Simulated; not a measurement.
# N2Cs2, r2SCAN: a self-consistent calculation at fixed positions

Program: an electronic-structure code (development build), plane waves with its own PAW datasets. The cell is strained, with displaced atoms. It was generated, and needn't be a real material.

## Input

Lengths are in Å, energies in eV and positions fractional. Keys for the starting density, mixing and convergence are left out.

```yaml
crystal:
  lattice:
    - [4.332063, -0.103095, -4.373538]
    - [-0.084081, 4.237676, 0.019013]
    - [4.312804, -0.065068, 4.354279]
  atoms:
    - { symbol: "N", position: [0.000771, 0.505511, 0.504202] }
    - { symbol: "N", position: [0.493452, 0.500964, 0.993713] }
    - { symbol: Cs, position: [0.012589, 0.979771, 7.3e-05] }
    - { symbol: Cs, position: [0.518529, 0.032333, 0.51893] }
kpoints:
  mp_grid: { grid: [3, 4, 3], shift: [0.5, 0.0, 0.0] }
magnetization:
  spin_polarized: false
scf:
  occupations: { method: fermi_dirac }
  lower_state_search: "off"
hamiltonian:
  pseudopotentials: { kind: paw }
  xc: r2scan
basis:
  ecutwfc: 500
```

## Result

- Free energy: -12133.1338 eV per cell, -3033.2835 eV per atom (its zero depends on the PAW datasets)
- Energy extrapolated to zero smearing: -12132.8951 eV per cell
- Valence electrons: 28
- k-points at the start of the run: 19
- Spin: not polarised

Electrons near each atom are the smooth valence density's integral over a sphere (radii in Å: N 1.02, Cs 1.40). The spheres may overlap, only waves up to 11 Å⁻¹ are summed, and the values aren't ionic charges.

| Atom | Electrons |
|---|---|
| N 1 | 4.21 |
| N 2 | 4.22 |
| Cs 3 | 6.66 |
| Cs 4 | 6.66 |

Long-wave Fourier components of the smooth valence density, as its integral over the cell times exp(-iG·r), in electrons:

| h k l | d, Å | Re | Im |
|---|---|---|---|
| 1 0 0 | 6.153 | 0.03 | 0.02 |
| 0 0 1 | 6.127 | 0.04 | 1.09 |
| 1 0 -1 | 4.364 | 1.62 | -0.49 |
| 1 0 1 | 4.320 | 1.43 | -1.78 |
| 0 1 0 | 4.235 | 1.31 | -0.20 |
| 1 -1 0 | 3.546 | -0.07 | -1.09 |
| 0 1 -1 | 3.520 | -0.01 | 0.97 |
| 0 1 1 | 3.449 | 0.16 | 1.33 |
| 1 1 0 | 3.434 | 0.19 | 1.65 |
| 1 -1 1 | 3.085 | 13.0 | -0.44 |
| 2 0 0 | 3.076 | 12.9 | -0.97 |
| 0 0 2 | 3.064 | 12.8 | -0.65 |
| 1 -1 -1 | 3.053 | 12.7 | 0.21 |
| 1 1 -1 | 3.026 | 12.6 | -0.51 |

This state isn't known to be the ground state.
